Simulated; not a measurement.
# Mo2Tl2Ga6, r2SCAN: a self-consistent calculation at fixed positions

Program: an electronic-structure code (development build), plane waves with its own PAW datasets. The cell is a known structure type with other elements put in, then strained and with its atoms displaced. It was generated, and needn't be a real material.

## Input

Lengths are in Å, energies in eV and positions fractional. Keys for the starting density, mixing and convergence are left out.

```yaml
crystal:
  lattice:
    - [-0.024501, 4.275405, -0.022607]
    - [6.082174, -2.172108, -0.024409]
    - [3.120573, 0.024816, -8.071895]
  atoms:
    - { symbol: Mo, position: [0.00223, 0.979185, 0.490069] }
    - { symbol: Mo, position: [0.994826, 0.982811, 0.00547] }
    - { symbol: Tl, position: [0.387737, 0.768236, 0.814978] }
    - { symbol: Tl, position: [0.623432, 0.252477, 0.191299] }
    - { symbol: Ga, position: [0.749757, 0.512166, 0.861479] }
    - { symbol: Ga, position: [0.252467, 0.486235, 0.13685] }
    - { symbol: Ga, position: [0.217956, 0.476672, 0.623637] }
    - { symbol: Ga, position: [0.731781, 0.492332, 0.393066] }
    - { symbol: Ga, position: [0.417339, 0.78791, 0.312699] }
    - { symbol: Ga, position: [0.61561, 0.195718, 0.699018] }
kpoints:
  mp_grid: { grid: [5, 3, 3], shift: [0.0, 0.5, 0.5] }
magnetization:
  spin_polarized: false
scf:
  occupations: { method: fermi_dirac }
  lower_state_search: "off"
hamiltonian:
  pseudopotentials: { kind: paw }
  xc: r2scan
basis:
  ecutwfc: 500
```

## Result

- Free energy: -55582.6193 eV per cell, -5558.2619 eV per atom (its zero depends on the PAW datasets)
- Energy extrapolated to zero smearing: -55582.3873 eV per cell
- Valence electrons: 132
- k-points at the start of the run: 23
- Spin: not polarised

Electrons near each atom are the smooth valence density's integral over a sphere (radii in Å: Mo 1.40, Tl 1.40, Ga 1.40). The spheres may overlap, only waves up to 11 Å⁻¹ are summed, and the values aren't ionic charges.

| Atom | Electrons |
|---|---|
| Mo 1 | 12.11 |
| Mo 2 | 12.13 |
| Tl 3 | 11.61 |
| Tl 4 | 11.65 |
| Ga 5 | 12.06 |
| Ga 6 | 12.13 |
| Ga 7 | 11.94 |
| Ga 8 | 11.99 |
| Ga 9 | 12.02 |
| Ga 10 | 12.14 |

Long-wave Fourier components of the smooth valence density, as its integral over the cell times exp(-iG·r), in electrons:

| h k l | d, Å | Re | Im |
|---|---|---|---|
| 0 0 1 | 8.053 | -2.06 | -0.05 |
| 0 1 1 | 5.710 | 1.00 | 1.15 |
| 0 1 0 | 5.648 | -15.1 | 0.70 |
| 0 1 2 | 4.055 | -13.3 | 4.76 |
| 0 0 2 | 4.027 | -9.69 | 1.95 |
| 1 -1 0 | 4.018 | -7.51 | -0.02 |
| 0 1 -1 | 3.988 | -1.46 | 0.36 |
| 1 0 0 | 3.979 | -9.66 | 2.54 |
| 1 0 1 | 3.782 | -2.26 | 1.32 |
| 1 -1 -1 | 3.781 | -0.20 | 4.37 |
| 1 -1 1 | 3.434 | 4.59 | -3.76 |
| 1 0 -1 | 3.386 | 3.42 | -2.59 |
| 1 0 2 | 3.050 | 11.4 | -4.67 |
| 0 2 1 | 3.034 | 7.79 | -1.02 |

This state isn't known to be the ground state.
